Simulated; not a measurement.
# F11Hf2VNaBr, r2SCAN: a self-consistent calculation at fixed positions

Program: an electronic-structure code (development build), plane waves with its own PAW datasets. The cell is a crystal's, with a point defect. It was generated, and needn't be a real material.

## Input

Lengths are in Å, energies in eV and positions fractional. Keys for the starting density, mixing and convergence are left out.

```yaml
crystal:
  lattice:
    - [4.750308, 3.520918, 0.034016]
    - [4.778504, -3.558901, 0.016353]
    - [3.523356, -0.032353, -7.194689]
  atoms:
    - { symbol: F, position: [0.260399, 0.260518, 0.899161] }
    - { symbol: F, position: [0.741503, 0.763086, 0.083335] }
    - { symbol: Hf, position: [0.531987, 0.503649, 0.753063] }
    - { symbol: Hf, position: [0.498912, 0.501016, 0.230458] }
    - { symbol: V, position: [0.019882, 0.0107, 0.49225] }
    - { symbol: F, position: [0.507601, 0.503044, 0.51694] }
    - { symbol: F, position: [0.198661, 0.792787, 0.706552] }
    - { symbol: F, position: [0.217631, 0.773409, 0.300848] }
    - { symbol: F, position: [0.787682, 0.199131, 0.309037] }
    - { symbol: F, position: [0.804062, 0.226094, 0.70146] }
    - { symbol: F, position: [0.326169, 0.66409, 0.00162] }
    - { symbol: F, position: [0.673374, 0.32762, 0.993929] }
    - { symbol: Na, position: [0.979061, 0.999859, 0.990091] }
    - { symbol: F, position: [0.278181, 0.238693, 0.349997] }
    - { symbol: F, position: [0.752657, 0.713699, 0.665887] }
    - { symbol: Br, position: [0.014875, 0.498066, 0.748666] }
kpoints:
  mp_grid: { grid: [4, 4, 3], shift: [0.0, 0.0, 0.0] }
magnetization:
  spin_polarized: false
scf:
  occupations: { method: gaussian, width: 0.0202 }
  lower_state_search: "off"
hamiltonian:
  pseudopotentials: { kind: paw }
  xc: r2scan
total_charge: -2
basis:
  ecutwfc: 500
```

## Result

- Free energy: -47565.9970 eV per cell, -2972.8748 eV per atom (its zero depends on the PAW datasets)
- Energy extrapolated to zero smearing: -47565.9970 eV per cell
- Valence electrons: 160
- k-points at the start of the run: 26
- Spin: not polarised

Electrons near each atom are the smooth valence density's integral over a sphere (radii in Å: F 0.96, Hf 1.40, V 1.40, Na 1.40, Br 1.40). The spheres may overlap, only waves up to 11 Å⁻¹ are summed, and the values aren't ionic charges.

| Atom | Electrons |
|---|---|
| F 1 | 6.79 |
| F 2 | 6.75 |
| Hf 3 | 24.54 |
| Hf 4 | 24.04 |
| V 5 | 12.00 |
| F 6 | 6.82 |
| F 7 | 6.80 |
| F 8 | 6.77 |
| F 9 | 6.76 |
| F 10 | 6.81 |
| F 11 | 6.77 |
| F 12 | 6.81 |
| Na 13 | 8.44 |
| F 14 | 6.76 |
| F 15 | 6.95 |
| Br 16 | 6.89 |

Long-wave Fourier components of the smooth valence density, as its integral over the cell times exp(-iG·r), in electrons:

| h k l | d, Å | Re | Im |
|---|---|---|---|
| 0 0 1 | 7.213 | 2.20 | 8.40 |
| 0 1 0 | 5.474 | -39.2 | -0.33 |
| 1 0 0 | 5.447 | -27.1 | 3.55 |
| 0 1 1 | 5.107 | -10.4 | -6.63 |
| 1 0 1 | 5.060 | -15.9 | 9.71 |
| 1 1 1 | 4.691 | 2.09 | -0.41 |
| 1 1 0 | 4.290 | 72.2 | -4.81 |
| 1 0 -1 | 3.870 | 0.56 | -3.53 |
| 0 1 -1 | 3.868 | -3.37 | 9.13 |
| 1 1 2 | 3.652 | -22.0 | 0.88 |
| 0 0 2 | 3.607 | -26.5 | -1.11 |
| 1 -1 0 | 3.540 | 51.9 | -3.80 |
| 0 1 2 | 3.498 | 63.8 | 6.55 |
| 1 0 2 | 3.474 | 53.1 | 2.57 |

This state isn't known to be the ground state.
